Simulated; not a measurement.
# La2O2F2, a composed functional: a self-consistent calculation at fixed positions

Program: an electronic-structure code (development build), plane waves with its own PAW datasets. The cell is a known structure type with other elements put in, at an estimated volume, with no exact symmetry. It was generated, and needn't be a real material.

## Input

Lengths are in Å, energies in eV and positions fractional. Keys for the starting density, mixing and convergence are left out.

```yaml
crystal:
  lattice:
    - [4.23134372, -0.08444066, 0.04628786]
    - [-2.18879975, 3.37985199, -0.0543307]
    - [-2.06306455, 1.09487063, 7.02811946]
  atoms:
    - { symbol: La, position: [0.238032, 0.694166, 0.737953] }
    - { symbol: La, position: [0.728031, 0.18457, 0.290095] }
    - { symbol: O, position: [0.460419, 0.724753, 0.113956] }
    - { symbol: O, position: [0.646133, 0.387113, 0.880084] }
    - { symbol: F, position: [0.083178, 0.800918, 0.350159] }
    - { symbol: F, position: [0.890479, 0.110668, 0.64465] }
kpoints:
  mp_grid: { grid: [5, 5, 3], shift: [0.5, 0.5, 0.5] }
magnetization:
  spin_polarized: false
scf:
  occupations: { method: fermi_dirac }
  lower_state_search: "off"
hamiltonian:
  pseudopotentials: { kind: paw }
  xc: { exchange: rpbe, correlation: lda }
basis:
  ecutwfc: 420
```

## Result

- Free energy: -15451.4605 eV per cell, -2575.2434 eV per atom (its zero depends on the PAW datasets)
- Energy extrapolated to zero smearing: -15451.4605 eV per cell
- Valence electrons: 48
- k-points at the start of the run: 38
- Spin: not polarised

Electrons near each atom are the smooth valence density's integral over a sphere (radii in Å: La 1.40, O 0.95, F 0.96). The spheres may overlap, only waves up to 11 Å⁻¹ are summed, and the values aren't ionic charges.

| Atom | Electrons |
|---|---|
| La 1 | 8.28 |
| La 2 | 8.44 |
| O 3 | 5.66 |
| O 4 | 5.61 |
| F 5 | 6.83 |
| F 6 | 6.83 |

Long-wave Fourier components of the smooth valence density, as its integral over the cell times exp(-iG·r), in electrons:

| h k l | d, Å | Re | Im |
|---|---|---|---|
| 0 0 1 | 7.060 | -2.03 | 0.29 |
| 1 -1 -1 | 3.571 | 3.68 | -2.38 |
| 0 0 2 | 3.530 | -12.1 | 1.66 |
| 1 -1 0 | 3.472 | -10.6 | 2.75 |
| 1 0 0 | 3.463 | 1.42 | 3.59 |
| 1 0 -1 | 3.320 | -12.0 | -1.02 |
| 0 1 0 | 3.303 | 2.03 | 3.58 |
| 0 1 1 | 3.166 | -2.95 | -2.20 |
| 1 -1 -2 | 2.962 | -11.9 | 1.85 |
| 1 0 1 | 2.935 | -11.1 | 1.89 |
| 0 1 -1 | 2.844 | -11.7 | 3.65 |
| 1 -1 1 | 2.799 | -1.51 | 1.24 |
| 1 0 -2 | 2.689 | -1.75 | -1.17 |
| 0 1 2 | 2.599 | -0.77 | -4.64 |

This state isn't known to be the ground state.
